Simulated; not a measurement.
# Re, PBE: a self-consistent calculation at fixed positions

Program: an electronic-structure code (development build), plane waves with its own PAW datasets. The system is an isolated atom, molecule or cluster in a periodic box.

## Input

Lengths are in Å, energies in eV and positions fractional. Keys for the starting density, mixing and convergence are left out.

```yaml
crystal:
  lattice:
    - [9.072375, 0.0, 0.0]
    - [0.0, 11.466896, 0.0]
    - [0.0, 0.0, 9.838982]
  atoms:
    - { symbol: Re, position: [0.70265, 0.560503, 0.619124] }
kpoints:
  mp_grid: { grid: [1, 1, 1], shift: [0.0, 0.0, 0.0] }
magnetization:
  spin_polarized: false
scf:
  occupations: { method: fermi_dirac }
  lower_state_search: "off"
hamiltonian:
  pseudopotentials: { kind: paw }
  xc: pbe
basis:
  ecutwfc: 420
```

## Result

- Free energy: -10857.2333 eV per cell, -10857.2333 eV per atom (its zero depends on the PAW datasets)
- Energy extrapolated to zero smearing: -10856.8844 eV per cell
- Valence electrons: 15
- k-points at the start of the run: 1
- Spin: not polarised

Electrons near each atom are the smooth valence density's integral over a sphere (radii in Å: Re 1.40). The spheres may overlap, only waves up to 11 Å⁻¹ are summed, and the values aren't ionic charges.

| Atom | Electrons |
|---|---|
| Re 1 | 12.87 |

Long-wave Fourier components of the smooth valence density, as its integral over the cell times exp(-iG·r), in electrons:

| h k l | d, Å | Re | Im |
|---|---|---|---|
| 0 1 0 | 11.467 | -13.2 | 5.29 |
| 0 0 1 | 9.839 | -10.3 | 9.52 |
| 1 0 0 | 9.072 | -4.05 | 13.2 |
| 0 1 1 | 7.467 | 5.70 | -12.0 |
| 0 1 -1 | 7.467 | 12.4 | 4.80 |
| 1 1 0 | 7.115 | -1.09 | -13.1 |
| 1 -1 0 | 7.115 | 8.26 | -10.3 |
| 1 0 1 | 6.670 | -5.64 | -11.7 |
| 1 0 -1 | 6.670 | 11.2 | -6.49 |
| 1 1 1 | 5.765 | 9.14 | 8.34 |
| 1 1 -1 | 5.765 | -7.64 | 9.73 |
| 1 -1 1 | 5.765 | 0.88 | 12.3 |
| 1 -1 -1 | 5.765 | -12.2 | 1.78 |
| 0 2 0 | 5.733 | 8.95 | -8.51 |

This state isn't known to be the ground state.
